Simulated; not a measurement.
# SnBi2Te4, BLYP: a self-consistent calculation at fixed positions

Program: an electronic-structure code (development build), plane waves with its own PAW datasets. The cell is a known structure type with other elements put in, at an estimated volume. It was generated, and needn't be a real material.

## Input

Lengths are in Å, energies in eV and positions fractional. Keys for the starting density, mixing and convergence are left out.

```yaml
crystal:
  lattice:
    - [2.239563, 3.879032, 0.0]
    - [-2.239563, 3.879032, 0.0]
    - [0.0, -2.586021, 14.094378]
  atoms:
    - { symbol: Sn, position: [0.0, 0.0, 0.0] }
    - { symbol: Bi, position: [0.4249, 0.4249, 0.2747] }
    - { symbol: Bi, position: [0.5751, 0.5751, 0.7253] }
    - { symbol: Te, position: [0.1333, 0.1333, 0.3999] }
    - { symbol: Te, position: [0.8667, 0.8667, 0.6001] }
    - { symbol: Te, position: [0.2944, 0.2944, 0.8832] }
    - { symbol: Te, position: [0.7056, 0.7056, 0.1168] }
kpoints:
  mp_grid: { grid: [5, 5, 2], shift: [0.0, 0.0, 0.0] }
magnetization:
  spin_polarized: false
scf:
  occupations: { method: methfessel_paxton, width: 0.2997 }
  lower_state_search: "off"
hamiltonian:
  pseudopotentials: { kind: paw }
  xc: blyp
basis:
  ecutwfc: 420
```

## Result

- Free energy: -58881.3755 eV per cell, -8411.6251 eV per atom (its zero depends on the PAW datasets)
- Energy extrapolated to zero smearing: -58881.3813 eV per cell
- Valence electrons: 108
- k-points at the start of the run: 18
- Spin: not polarised

Electrons near each atom are the smooth valence density's integral over a sphere (radii in Å: Sn 1.40, Bi 1.40, Te 1.40). The spheres may overlap, only waves up to 11 Å⁻¹ are summed, and the values aren't ionic charges.

| Atom | Electrons |
|---|---|
| Sn 1 | 12.14 |
| Bi 2 | 12.66 |
| Bi 3 | 12.66 |
| Te 4 | 14.04 |
| Te 5 | 14.04 |
| Te 6 | 14.14 |
| Te 7 | 14.14 |

Long-wave Fourier components of the smooth valence density, as its integral over the cell times exp(-iG·r), in electrons:

| h k l | d, Å | Re | Im |
|---|---|---|---|
| 0 0 1 | 14.094 | 7.04 | 0.00 |
| 0 0 2 | 7.047 | -0.65 | 0.00 |
| 0 0 3 | 4.698 | 13.7 | 0.00 |
| 1 0 0 | 3.863 | 1.17 | 0.00 |
| 0 1 0 | 3.863 | 1.17 | 0.00 |
| 1 1 -1 | 3.863 | 1.17 | 0.00 |
| 1 0 -1 | 3.815 | -0.36 | 0.00 |
| 0 1 -1 | 3.815 | -0.36 | 0.00 |
| 1 1 0 | 3.815 | -0.36 | 0.00 |
| 0 1 1 | 3.642 | -8.18 | 0.00 |
| 1 0 1 | 3.642 | -8.18 | 0.00 |
| 1 1 -2 | 3.642 | -8.18 | 0.00 |
| 0 1 -2 | 3.526 | -9.63 | 0.00 |
| 1 0 -2 | 3.526 | -9.63 | 0.00 |

This state isn't known to be the ground state.
